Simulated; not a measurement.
# O6Ti2Co2, PBE +U: a self-consistent calculation at fixed positions

Program: an electronic-structure code (development build), plane waves with its own PAW datasets. The cell is disordered. It was generated, and needn't be a real material.

## Input

Lengths are in Å, energies in eV and positions fractional. Keys for the starting density, mixing and convergence are left out.

```yaml
crystal:
  lattice:
    - [5.166551, 0.521922, -0.288026]
    - [0.972151, 4.602222, 1.311515]
    - [-0.035856, -0.13185, 4.877312]
  atoms:
    - { symbol: O, position: [0.666258, 0.402931, 0.03663] }
    - { symbol: O, position: [0.101718, 0.913231, 0.8863] }
    - { symbol: O, position: [0.901102, 0.550418, 0.217861] }
    - { symbol: O, position: [0.901243, 0.181947, 0.336124] }
    - { symbol: O, position: [0.821808, 0.937126, 0.107228] }
    - { symbol: O, position: [0.923285, 0.284607, 0.838693] }
    - { symbol: Ti, position: [0.763165, 0.804773, 0.640938], spin: 1.0 }
    - { symbol: Ti, position: [0.265857, 0.751083, 0.366863], spin: 1.0 }
    - { symbol: Co, position: [0.243202, 0.437351, 0.984314], spin: 3.0 }
    - { symbol: Co, position: [0.251939, 0.198668, 0.589992], spin: 3.0 }
kpoints:
  mp_grid: { grid: [4, 4, 4], shift: [0.5, 0.5, 0.5] }
magnetization:
  spin_polarized: true
scf:
  occupations: { method: fermi_dirac }
  lower_state_search: full
hamiltonian:
  pseudopotentials: { kind: paw }
  xc: pbe
  hubbard:
    projectors: all-electron-ortho-atomic
    sites:
      - { species: Co, l: d, u_eff: 6.15 }
      - { species: Ti, l: d, u_eff: 4.25 }
basis:
  ecutwfc: 420
```

## Result

- Free energy: -18625.2392 eV per cell, -1862.5239 eV per atom (its zero depends on the PAW datasets)
- Energy extrapolated to zero smearing: -18625.1663 eV per cell
- Valence electrons: 94
- k-points at the start of the run: 32
- Spin: collinear
- Total spin moment of the cell: about -1.2 μB

Electrons near each atom are the smooth valence density's integral over a sphere (radii in Å: O 0.95, Ti 1.40, Co 1.39). The spheres may overlap, only waves up to 11 Å⁻¹ are summed, and the values aren't ionic charges. The spin moments are the program's own, from other spheres that don't overlap.

| Atom | Electrons | Spin moment, μB |
|---|---|---|
| O 1 | 5.43 | -0.29 |
| O 2 | 5.56 | 0.01 |
| O 3 | 5.49 | -0.04 |
| O 4 | 5.52 | -0.38 |
| O 5 | 5.46 | -0.36 |
| O 6 | 5.52 | -0.04 |
| Ti 7 | 10.54 | 1.33 |
| Ti 8 | 10.68 | -1.33 |
| Co 9 | 16.51 | -1.82 |
| Co 10 | 16.54 | 1.81 |

Long-wave Fourier components of the smooth valence density, as the integral over the cell of the density times exp(-iG·r), in electrons:

| h k l | d, Å | Re | Im |
|---|---|---|---|
| 1 0 0 | 4.946 | 17.6 | -15.1 |
| 0 0 1 | 4.687 | 4.27 | 3.52 |
| 0 1 0 | 4.516 | -4.57 | -8.07 |
| 1 1 0 | 3.991 | -8.05 | 4.87 |
| 0 1 1 | 3.808 | -9.82 | 1.89 |
| 1 0 -1 | 3.672 | -0.98 | 4.49 |
| 1 1 1 | 3.245 | 10.7 | -0.84 |
| 1 0 1 | 3.184 | 8.70 | 2.80 |
| 1 -1 0 | 2.923 | 13.9 | 8.69 |
| 0 1 -1 | 2.885 | -23.3 | -8.01 |
| 1 1 -1 | 2.867 | 7.98 | 26.2 |
| 1 -1 -1 | 2.832 | -4.25 | -9.32 |
| 2 1 0 | 2.513 | 5.80 | 2.29 |
| 2 0 0 | 2.473 | -33.1 | 7.62 |

This state isn't known to be the ground state.
